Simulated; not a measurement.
# LiIrF5, a composed functional: a self-consistent calculation at fixed positions

Program: an electronic-structure code (development build), plane waves with its own PAW datasets. The cell is a crystal's, with a point defect. It was generated, and needn't be a real material.

## Input

Lengths are in Å, energies in eV and positions fractional. Keys for the starting density, mixing and convergence are left out.

```yaml
crystal:
  lattice:
    - [2.57958, 4.413523, -0.00348]
    - [-2.598824, 4.424633, 0.015947]
    - [-2.609842, 1.485037, 4.583718]
  atoms:
    - { symbol: Li, position: [0.484131, 0.03591, 0.486051] }
    - { symbol: Ir, position: [0.988982, 0.967805, 0.000302] }
    - { symbol: F, position: [0.236273, 0.133933, 0.769191] }
    - { symbol: F, position: [0.611691, 0.457926, 0.768513] }
    - { symbol: F, position: [0.766664, 0.855318, 0.284113] }
    - { symbol: F, position: [0.369818, 0.509218, 0.25193] }
    - { symbol: F, position: [0.10242, 0.147715, 0.235308] }
kpoints:
  mp_grid: { grid: [4, 5, 4], shift: [0.5, 0.0, 0.5] }
magnetization:
  spin_polarized: false
scf:
  occupations: { method: fermi_dirac }
  lower_state_search: "off"
hamiltonian:
  pseudopotentials: { kind: paw }
  xc: { exchange: { rpw86: 0.42, slater: 0.58 }, correlation: lyp }
basis:
  ecutwfc: 420
```

## Result

- Free energy: -15934.8235 eV per cell, -2276.4034 eV per atom (its zero depends on the PAW datasets)
- Energy extrapolated to zero smearing: -15934.6797 eV per cell
- Valence electrons: 55
- k-points at the start of the run: 40
- Spin: not polarised

Electrons near each atom are the smooth valence density's integral over a sphere (radii in Å: Li 1.40, Ir 1.40, F 0.96). The spheres may overlap, only waves up to 11 Å⁻¹ are summed, and the values aren't ionic charges.

| Atom | Electrons |
|---|---|
| Li 1 | 3.23 |
| Ir 2 | 15.94 |
| F 3 | 6.62 |
| F 4 | 6.63 |
| F 5 | 6.64 |
| F 6 | 6.68 |
| F 7 | 6.55 |

Long-wave Fourier components of the smooth valence density, as its integral over the cell times exp(-iG·r), in electrons:

| h k l | d, Å | Re | Im |
|---|---|---|---|
| 0 0 1 | 4.572 | 11.3 | -6.53 |
| 0 1 1 | 4.265 | 15.9 | -2.66 |
| 1 0 0 | 4.235 | 7.31 | -3.67 |
| 1 1 0 | 4.203 | 11.1 | -1.30 |
| 1 0 -1 | 3.747 | 13.2 | 4.35 |
| 0 1 0 | 3.735 | 12.6 | -3.96 |
| 1 1 1 | 3.719 | 23.0 | 1.90 |
| 0 1 2 | 2.732 | 9.87 | 7.08 |
| 1 0 1 | 2.712 | 10.3 | -5.12 |
| 1 1 -1 | 2.705 | 3.13 | -1.03 |
| 1 -1 -1 | 2.589 | -4.50 | 3.33 |
| 1 2 1 | 2.565 | 0.83 | 6.12 |
| 2 1 0 | 2.556 | -3.04 | -1.77 |
| 1 0 -2 | 2.342 | 9.78 | 5.39 |

This state isn't known to be the ground state.
